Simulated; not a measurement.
# Sr2Co2O6, r2SCAN: a self-consistent calculation at fixed positions

Program: an electronic-structure code (development build), plane waves with its own PAW datasets. The cell is strained, with displaced atoms. It was generated, and needn't be a real material.

## Input

Lengths are in Å, energies in eV and positions fractional. Keys for the starting density, mixing and convergence are left out.

```yaml
crystal:
  lattice:
    - [3.610389, -0.153016, -3.6444]
    - [-0.085855, 3.709158, 0.067161]
    - [3.908898, -0.018695, 3.94291]
  atoms:
    - { symbol: Sr, position: [0.99892, 0.01331, 0.027955] }
    - { symbol: Sr, position: [0.467132, 0.946583, 0.521703] }
    - { symbol: Co, position: [0.991048, 0.452161, 0.54046] }
    - { symbol: Co, position: [0.461497, 0.47763, 0.998425] }
    - { symbol: O, position: [0.253005, 0.51643, 0.265822] }
    - { symbol: O, position: [0.731054, 0.544192, 0.699524] }
    - { symbol: O, position: [0.265832, 0.480514, 0.743172] }
    - { symbol: O, position: [0.75015, 0.491537, 0.255911] }
    - { symbol: O, position: [0.016619, 0.017232, 0.516225] }
    - { symbol: O, position: [0.515562, 0.01708, 0.008755] }
kpoints:
  mp_grid: { grid: [4, 5, 3], shift: [0.0, 0.0, 0.0] }
magnetization:
  spin_polarized: false
scf:
  occupations: { method: fermi_dirac }
  lower_state_search: "off"
hamiltonian:
  pseudopotentials: { kind: paw }
  xc: r2scan
basis:
  ecutwfc: 500
```

## Result

- Free energy: -20785.5436 eV per cell, -2078.5544 eV per atom (its zero depends on the PAW datasets)
- Energy extrapolated to zero smearing: -20785.3737 eV per cell
- Valence electrons: 90
- k-points at the start of the run: 31
- Spin: not polarised

Electrons near each atom are the smooth valence density's integral over a sphere (radii in Å: Sr 1.40, Co 1.39, O 0.95). The spheres may overlap, only waves up to 11 Å⁻¹ are summed, and the values aren't ionic charges.

| Atom | Electrons |
|---|---|
| Sr 1 | 8.13 |
| Sr 2 | 8.32 |
| Co 3 | 18.92 |
| Co 4 | 18.14 |
| O 5 | 5.71 |
| O 6 | 5.78 |
| O 7 | 5.85 |
| O 8 | 5.63 |
| O 9 | 5.84 |
| O 10 | 5.74 |

Long-wave Fourier components of the smooth valence density, as the integral over the cell of the density times exp(-iG·r), in electrons:

| h k l | d, Å | Re | Im |
|---|---|---|---|
| 0 0 1 | 5.552 | -2.30 | 3.57 |
| 1 0 0 | 5.123 | -0.83 | -4.21 |
| 1 0 -1 | 3.783 | -25.0 | -4.05 |
| 1 0 1 | 3.748 | -24.1 | -1.52 |
| 0 1 0 | 3.704 | -24.8 | -4.56 |
| 0 1 -1 | 3.092 | 1.25 | 2.18 |
| 1 -1 0 | 3.090 | 2.44 | 5.60 |
| 0 1 1 | 3.071 | 1.84 | -3.26 |
| 1 1 0 | 2.921 | 0.45 | -2.38 |
| 0 0 2 | 2.776 | 22.6 | -11.3 |
| 1 -1 1 | 2.700 | 20.6 | -1.34 |
| 1 -1 -1 | 2.699 | 23.0 | -0.69 |
| 1 1 -1 | 2.597 | 19.2 | 16.9 |
| 1 1 1 | 2.573 | 21.1 | 7.85 |

This state isn't known to be the ground state. Spin polarisation was switched off, and a magnetic state may lie much lower.
